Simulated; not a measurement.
# VPbO3, revPBE with spin-orbit coupling: a self-consistent calculation at fixed positions

Program: an electronic-structure code (development build), plane waves with its own PAW datasets. The cell is strained, with displaced atoms. It was generated, and needn't be a real material.

## Input

Lengths are in Å, energies in eV and positions fractional. Keys for the starting density, mixing and convergence are left out.

```yaml
crystal:
  lattice:
    - [3.788059, -0.01441, 0.022344]
    - [-0.01441, 3.772428, 0.017289]
    - [0.027462, 0.021249, 4.680668]
  atoms:
    - { symbol: V, position: [0.94956, 0.977278, 0.965137] }
    - { symbol: Pb, position: [0.507973, 0.464556, 0.598622] }
    - { symbol: O, position: [0.438007, 0.004536, 0.879576] }
    - { symbol: O, position: [0.964235, 0.522772, 0.812973] }
    - { symbol: O, position: [0.967577, 0.964775, 0.379431] }
kpoints:
  mp_grid: { grid: [5, 5, 4], shift: [0.0, 0.5, 0.0] }
magnetization:
  noncollinear: true
  spin_orbit: true
scf:
  occupations: { method: cold, width: 0.0547 }
hamiltonian:
  pseudopotentials: { kind: paw_fr }
  xc: revpbe
basis:
  ecutwfc: 420
```

## Result

- Free energy: -16576.8972 eV per cell, -3315.3794 eV per atom (its zero depends on the PAW datasets)
- Energy extrapolated to zero smearing: -16576.8969 eV per cell
- Valence electrons: 45
- k-points at the start of the run: 51
- Spin: spinor wavefunctions, with every site's spin moment under 0.01 μB

Electrons near each atom are the smooth valence density's integral over a sphere (radii in Å: V 1.40, Pb 1.40, O 0.95). The spheres may overlap, only waves up to 11 Å⁻¹ are summed, and the values aren't ionic charges.

| Atom | Electrons |
|---|---|
| V 1 | 12.92 |
| Pb 2 | 12.24 |
| O 3 | 5.76 |
| O 4 | 5.81 |
| O 5 | 5.53 |

Long-wave Fourier components of the smooth valence density, as the integral over the cell of the density times exp(-iG·r), in electrons:

| h k l | d, Å | Re | Im |
|---|---|---|---|
| 0 0 1 | 4.680 | 3.64 | 13.1 |
| 1 0 0 | 3.788 | 5.00 | 3.56 |
| 0 1 0 | 3.772 | 5.39 | 1.04 |
| 1 0 1 | 2.962 | 9.25 | -3.67 |
| 0 1 1 | 2.950 | 13.0 | -4.49 |
| 1 0 -1 | 2.928 | 8.95 | 5.04 |
| 0 1 -1 | 2.924 | 11.3 | 8.24 |
| 1 -1 0 | 2.683 | 10.3 | -3.73 |
| 1 1 0 | 2.663 | 8.90 | 4.38 |
| 0 0 2 | 2.340 | 5.82 | 7.64 |
| 1 -1 1 | 2.330 | -1.46 | -2.70 |
| 1 1 1 | 2.329 | -3.87 | -3.57 |
| 1 -1 -1 | 2.326 | -7.08 | 4.19 |
| 1 1 -1 | 2.300 | -5.75 | 3.52 |

A later search on this cell and these settings reached a state 37 meV per atom lower, so the state above isn't the ground state.
